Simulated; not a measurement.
# F6CdPt, a composed functional: a self-consistent calculation at fixed positions

Program: an electronic-structure code (development build), plane waves with its own PAW datasets. The cell is strained, with displaced atoms. It was generated, and needn't be a real material.

## Input

Lengths are in Å, energies in eV and positions fractional. Keys for the starting density, mixing and convergence are left out.

```yaml
crystal:
  lattice:
    - [5.02583, 0.022457, -0.024284]
    - [-2.493467, 4.354403, 0.040501]
    - [-2.52956, 1.475169, 4.770277]
  atoms:
    - { symbol: F, position: [0.193548, 0.070813, 0.803067] }
    - { symbol: F, position: [0.937063, 0.439834, 0.796986] }
    - { symbol: F, position: [0.590134, 0.702361, 0.808419] }
    - { symbol: F, position: [0.798215, 0.85342, 0.271792] }
    - { symbol: F, position: [0.977907, 0.568885, 0.195075] }
    - { symbol: F, position: [0.375177, 0.267321, 0.177044] }
    - { symbol: Cd, position: [0.496363, 0.499662, 0.50716] }
    - { symbol: Pt, position: [0.948798, 0.937295, 0.02616] }
kpoints:
  mp_grid: { grid: [4, 4, 4], shift: [0.5, 0.0, 0.5] }
magnetization:
  spin_polarized: false
scf:
  occupations: { method: gaussian, width: 0.1176 }
  lower_state_search: "off"
hamiltonian:
  pseudopotentials: { kind: paw }
  xc: { exchange: { rpbe: 0.57, pbe: 0.43 }, correlation: vwn5 }
basis:
  ecutwfc: 420
```

## Result

- Free energy: -25842.4019 eV per cell, -3230.3002 eV per atom (its zero depends on the PAW datasets)
- Energy extrapolated to zero smearing: -25842.4019 eV per cell
- Valence electrons: 80
- k-points at the start of the run: 32
- Spin: not polarised

Electrons near each atom are the smooth valence density's integral over a sphere (radii in Å: F 0.96, Cd 1.40, Pt 1.40). The spheres may overlap, only waves up to 11 Å⁻¹ are summed, and the values aren't ionic charges.

| Atom | Electrons |
|---|---|
| F 1 | 6.84 |
| F 2 | 6.70 |
| F 3 | 6.84 |
| F 4 | 7.08 |
| F 5 | 6.94 |
| F 6 | 6.70 |
| Cd 7 | 18.68 |
| Pt 8 | 19.05 |

Long-wave Fourier components of the smooth valence density, as the integral over the cell of the density times exp(-iG·r), in electrons:

| h k l | d, Å | Re | Im |
|---|---|---|---|
| 0 0 1 | 4.748 | 7.76 | -1.38 |
| 1 0 0 | 4.178 | 3.02 | 6.08 |
| 1 -1 -1 | 4.168 | 2.41 | -0.37 |
| 0 1 0 | 4.158 | -8.14 | 7.26 |
| 0 1 1 | 3.744 | 25.0 | 0.51 |
| 1 0 -1 | 3.730 | 23.6 | 5.29 |
| 1 -1 0 | 3.681 | 35.3 | -5.96 |
| 1 -1 -2 | 2.773 | 21.6 | 3.81 |
| 1 0 1 | 2.759 | 25.1 | -1.66 |
| 0 1 -1 | 2.742 | 17.4 | 3.93 |
| 1 1 0 | 2.528 | 2.78 | 2.43 |
| 2 -1 -1 | 2.513 | 4.65 | 2.98 |
| 1 -2 -1 | 2.509 | 13.1 | -2.61 |
| 0 1 2 | 2.400 | -5.08 | 2.07 |

This state isn't known to be the ground state.
